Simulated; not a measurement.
# F8Si2, r2SCAN: a self-consistent calculation at fixed positions

Program: an electronic-structure code (development build), plane waves with its own PAW datasets. The cell is a known structure type with other elements put in, at an estimated volume. It was generated, and needn't be a real material.

## Input

Lengths are in Å, energies in eV and positions fractional. Keys for the starting density, mixing and convergence are left out.

```yaml
crystal:
  lattice:
    - [0.0, 4.604537, 0.0]
    - [4.495286, -2.302268, 0.0]
    - [0.11927, 2.302268, -7.771808]
  atoms:
    - { symbol: F, position: [0.107, 0.816, 0.606] }
    - { symbol: F, position: [0.897, 0.684, 0.894] }
    - { symbol: F, position: [0.893, 0.184, 0.394] }
    - { symbol: F, position: [0.103, 0.316, 0.106] }
    - { symbol: Si, position: [0.178, 0.25, 0.25] }
    - { symbol: Si, position: [0.822, 0.75, 0.75] }
    - { symbol: F, position: [0.461, 0.498, 0.286] }
    - { symbol: F, position: [0.249, 0.002, 0.214] }
    - { symbol: F, position: [0.539, 0.502, 0.714] }
    - { symbol: F, position: [0.751, 0.998, 0.786] }
kpoints:
  mp_grid: { grid: [5, 4, 3], shift: [0.0, 0.0, 0.0] }
magnetization:
  spin_polarized: false
scf:
  occupations: { method: fermi_dirac, width: 0.0273 }
  lower_state_search: "off"
hamiltonian:
  pseudopotentials: { kind: paw }
  xc: r2scan
basis:
  ecutwfc: 500
```

## Result

- Free energy: -7761.8368 eV per cell, -776.1837 eV per atom (its zero depends on the PAW datasets)
- Energy extrapolated to zero smearing: -7761.8368 eV per cell
- Valence electrons: 64
- k-points at the start of the run: 31
- Spin: not polarised

Electrons near each atom are the smooth valence density's integral over a sphere (radii in Å: F 0.96, Si 1.40). The spheres may overlap, only waves up to 11 Å⁻¹ are summed, and the values aren't ionic charges.

| Atom | Electrons |
|---|---|
| F 1 | 6.96 |
| F 2 | 6.96 |
| F 3 | 6.96 |
| F 4 | 6.96 |
| Si 5 | 13.21 |
| Si 6 | 13.21 |
| F 7 | 6.97 |
| F 8 | 6.97 |
| F 9 | 6.97 |
| F 10 | 6.97 |

Long-wave Fourier components of the smooth valence density, as its integral over the cell times exp(-iG·r), in electrons:

| h k l | d, Å | Re | Im |
|---|---|---|---|
| 1 0 1 | 3.970 | -14.7 | 0.00 |
| 1 -1 0 | 3.970 | 14.7 | 0.00 |
| 1 0 0 | 3.956 | 8.95 | 0.00 |
| 1 -1 1 | 3.956 | 8.95 | 0.00 |
| 0 1 1 | 3.917 | -19.5 | 0.00 |
| 0 0 2 | 3.886 | -19.3 | 0.00 |
| 0 1 -1 | 3.865 | 14.9 | 0.00 |
| 1 0 2 | 3.225 | -4.16 | 0.00 |
| 1 -1 -1 | 3.225 | -4.16 | 0.00 |
| 1 0 -1 | 3.203 | 18.2 | 0.00 |
| 1 -1 2 | 3.203 | -18.2 | 0.00 |
| 1 0 3 | 2.485 | 4.56 | 0.00 |
| 1 -1 -2 | 2.485 | -4.56 | 0.00 |
| 1 1 1 | 2.484 | -29.1 | 0.00 |

This state isn't known to be the ground state.
